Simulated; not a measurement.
# Ru, a composed functional: a self-consistent calculation at fixed positions

Program: an electronic-structure code (development build), plane waves with its own PAW datasets. The cell is a known structure type with other elements put in, at an estimated volume. It was generated, and needn't be a real material.

## Input

Lengths are in Å, energies in eV and positions fractional. Keys for the starting density, mixing and convergence are left out.

```yaml
crystal:
  lattice:
    - [0.0, 1.905619, 1.905619]
    - [1.905619, 0.0, 1.905619]
    - [1.905619, 1.905619, 0.0]
  atoms:
    - { symbol: Ru, position: [0.0, 0.0, 0.0] }
kpoints:
  mp_grid: { grid: [8, 8, 8], shift: [0.0, 0.0, 0.0] }
magnetization:
  spin_polarized: false
scf:
  occupations: { method: fermi_dirac }
  lower_state_search: "off"
hamiltonian:
  pseudopotentials: { kind: paw }
  xc: { exchange: { rpw86: 0.39, pbe: 0.61 }, correlation: pbe }
basis:
  ecutwfc: 420
```

## Result

- Free energy: -5895.2795 eV per cell, -5895.2795 eV per atom (its zero depends on the PAW datasets)
- Energy extrapolated to zero smearing: -5895.2641 eV per cell
- Valence electrons: 16
- k-points at the start of the run: 29
- Spin: not polarised

Electrons near each atom are the smooth valence density's integral over a sphere (radii in Å: Ru 1.40). The spheres may overlap, only waves up to 11 Å⁻¹ are summed, and the values aren't ionic charges.

| Atom | Electrons |
|---|---|
| Ru 1 | 15.37 |

Long-wave Fourier components of the smooth valence density, as its integral over the cell times exp(-iG·r), in electrons:

| h k l | d, Å | Re | Im |
|---|---|---|---|
| 0 1 0 | 2.200 | 6.66 | 0.00 |
| 1 0 0 | 2.200 | 6.66 | 0.00 |
| 0 0 1 | 2.200 | 6.66 | 0.00 |
| 1 1 1 | 2.200 | 6.66 | 0.00 |
| 1 1 0 | 1.906 | 5.27 | 0.00 |
| 0 1 1 | 1.906 | 5.27 | 0.00 |
| 1 0 1 | 1.906 | 5.27 | 0.00 |
| 0 1 -1 | 1.347 | 2.24 | 0.00 |
| 1 0 -1 | 1.347 | 2.24 | 0.00 |
| 1 2 1 | 1.347 | 2.24 | 0.00 |
| 1 -1 0 | 1.347 | 2.24 | 0.00 |
| 2 1 1 | 1.347 | 2.24 | 0.00 |
| 1 1 2 | 1.347 | 2.24 | 0.00 |
| 0 2 1 | 1.149 | 1.13 | 0.00 |

This state isn't known to be the ground state.
